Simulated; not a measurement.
# I4Te4, PBE: a self-consistent calculation at fixed positions

Program: an electronic-structure code (development build), plane waves with its own PAW datasets. The cell matches entry 1527659 of the Crystallography Open Database, at 1.008 times its volume per atom.

## Input

Lengths are in Å, energies in eV and positions fractional. Keys for the starting density, mixing and convergence are left out.

```yaml
crystal:
  lattice:
    - [0.0, 4.193651, 0.0]
    - [7.712928, -2.096826, 0.0]
    - [-0.290136, 2.096826, -9.47004]
  atoms:
    - { symbol: I, position: [0.65374, 0.12497, 0.81749] }
    - { symbol: I, position: [0.34626, 0.87503, 0.18251] }
    - { symbol: Te, position: [0.92917, 0.69017, 0.83183] }
    - { symbol: Te, position: [0.07083, 0.30983, 0.16817] }
    - { symbol: I, position: [0.11073, 0.77307, 0.55161] }
    - { symbol: I, position: [0.88927, 0.22693, 0.44839] }
    - { symbol: Te, position: [0.30659, 0.42726, 0.81408] }
    - { symbol: Te, position: [0.69341, 0.57274, 0.18592] }
kpoints:
  mp_grid: { grid: [5, 3, 2], shift: [0.0, 0.0, 0.0] }
magnetization:
  spin_polarized: false
scf:
  occupations: { method: methfessel_paxton, width: 0.1769 }
  lower_state_search: "off"
hamiltonian:
  pseudopotentials: { kind: paw }
  xc: pbe
basis:
  ecutwfc: 420
```

## Result

- Free energy: -57971.9145 eV per cell, -7246.4893 eV per atom (its zero depends on the PAW datasets)
- Energy extrapolated to zero smearing: -57971.9146 eV per cell
- Valence electrons: 132
- k-points at the start of the run: 16
- Spin: not polarised

Electrons near each atom are the smooth valence density's integral over a sphere (radii in Å: I 1.40, Te 1.40). The spheres may overlap, only waves up to 11 Å⁻¹ are summed, and the values aren't ionic charges.

| Atom | Electrons |
|---|---|
| I 1 | 15.03 |
| I 2 | 15.03 |
| Te 3 | 13.96 |
| Te 4 | 13.96 |
| I 5 | 15.03 |
| I 6 | 15.03 |
| Te 7 | 13.93 |
| Te 8 | 13.93 |

Long-wave Fourier components of the smooth valence density, as its integral over the cell times exp(-iG·r), in electrons:

| h k l | d, Å | Re | Im |
|---|---|---|---|
| 0 0 1 | 9.470 | 9.18 | 0.00 |
| 0 1 0 | 7.709 | -10.1 | 0.00 |
| 0 1 -1 | 6.070 | -8.69 | 0.00 |
| 0 1 1 | 5.891 | -11.2 | 0.00 |
| 0 0 2 | 4.735 | -26.2 | 0.00 |
| 0 1 -2 | 4.091 | -7.45 | 0.00 |
| 0 1 2 | 3.981 | 26.8 | 0.00 |
| 1 0 0 | 3.964 | 17.4 | 0.00 |
| 1 -1 1 | 3.964 | 17.4 | 0.00 |
| 1 0 1 | 3.951 | -18.9 | 0.00 |
| 1 -1 0 | 3.951 | -18.9 | 0.00 |
| 0 2 0 | 3.855 | -25.6 | 0.00 |
| 0 2 -1 | 3.609 | 2.31 | 0.00 |
| 0 2 1 | 3.533 | 34.2 | 0.00 |

This state isn't known to be the ground state.
